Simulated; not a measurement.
# RbF3Cr, a composed functional: a self-consistent calculation at fixed positions

Program: an electronic-structure code (development build), plane waves with its own PAW datasets. The cell is a known structure type with other elements put in, at an estimated volume. It was generated, and needn't be a real material.

## Input

Lengths are in Å, energies in eV and positions fractional. Keys for the starting density, mixing and convergence are left out.

```yaml
crystal:
  lattice:
    - [4.14080126, 0.0, 0.0]
    - [0.0, 4.14080126, 0.0]
    - [0.0, 0.0, 4.14080126]
  atoms:
    - { symbol: Rb, position: [0.0, 0.0, 0.0] }
    - { symbol: F, position: [0.5, 0.5, 0.0] }
    - { symbol: F, position: [0.0, 0.5, 0.5] }
    - { symbol: F, position: [0.5, 0.0, 0.5] }
    - { symbol: Cr, position: [0.5, 0.5, 0.5], spin: 3.0 }
kpoints:
  mp_grid: { grid: [3, 3, 3], shift: [0, 0, 0] }
magnetization:
  spin_polarized: true
scf:
  occupations: { method: gaussian, width: 0.0225 }
hamiltonian:
  pseudopotentials: { kind: paw }
  xc:
    exchange: hjs_pbesol
    correlation: pbesol
    exx: { coeff: 0.219, omega: 0.176 }
basis:
  ecutwfc: 420
```

## Result

The hybrid ran on the mesh above. Its free energy and density were then corrected to a 4×4×4 mesh, by adding the change that a PBEsol run showed between the two meshes.

- Free energy: -8999.0280 eV per cell, -1799.8056 eV per atom (its zero depends on the PAW datasets)
- Valence electrons: 44
- Spin: collinear
- Total spin moment of the cell: about 4.0 μB

Electrons near each atom are the smooth valence density's integral over a sphere (radii in Å: Rb 1.40, F 0.96, Cr 1.40). The spheres may overlap, only waves up to 11 Å⁻¹ are summed, and the values aren't ionic charges. The spin moments are the program's own, from other spheres that don't overlap.

| Atom | Electrons | Spin moment, μB |
|---|---|---|
| Rb 1 | 7.49 | 0.00 |
| F 2 | 6.77 | 0.07 |
| F 3 | 6.76 | 0.02 |
| F 4 | 6.76 | 0.02 |
| Cr 5 | 13.35 | 3.23 |

Long-wave Fourier components of the smooth valence density, as the integral over the cell of the density times exp(-iG·r), in electrons:

| h k l | d, Å | Re | Im |
|---|---|---|---|
| 0 0 1 | 4.141 | -11.4 | 0.00 |
| 0 1 0 | 4.141 | -11.5 | 0.00 |
| 1 0 0 | 4.141 | -11.5 | 0.00 |
| 0 1 1 | 2.928 | 7.77 | 0.00 |
| 0 1 -1 | 2.928 | 7.77 | 0.00 |
| 1 0 1 | 2.928 | 7.77 | 0.00 |
| 1 0 -1 | 2.928 | 7.77 | 0.00 |
| 1 1 0 | 2.928 | 7.88 | 0.00 |
| 1 -1 0 | 2.928 | 7.88 | 0.00 |
| 1 1 1 | 2.391 | 9.14 | 0.00 |
| 1 1 -1 | 2.391 | 9.14 | 0.00 |
| 1 -1 1 | 2.391 | 9.14 | 0.00 |
| 1 -1 -1 | 2.391 | 9.14 | 0.00 |
| 0 0 2 | 2.070 | 21.4 | 0.00 |

A later search on this cell and these settings reached a state 19 meV per atom lower, so the state above isn't the ground state. The atoms' spin moments are those before the correction to the finer mesh. A hybrid can settle in a wrong state on a partly filled d or f shell, so these values are doubtful.
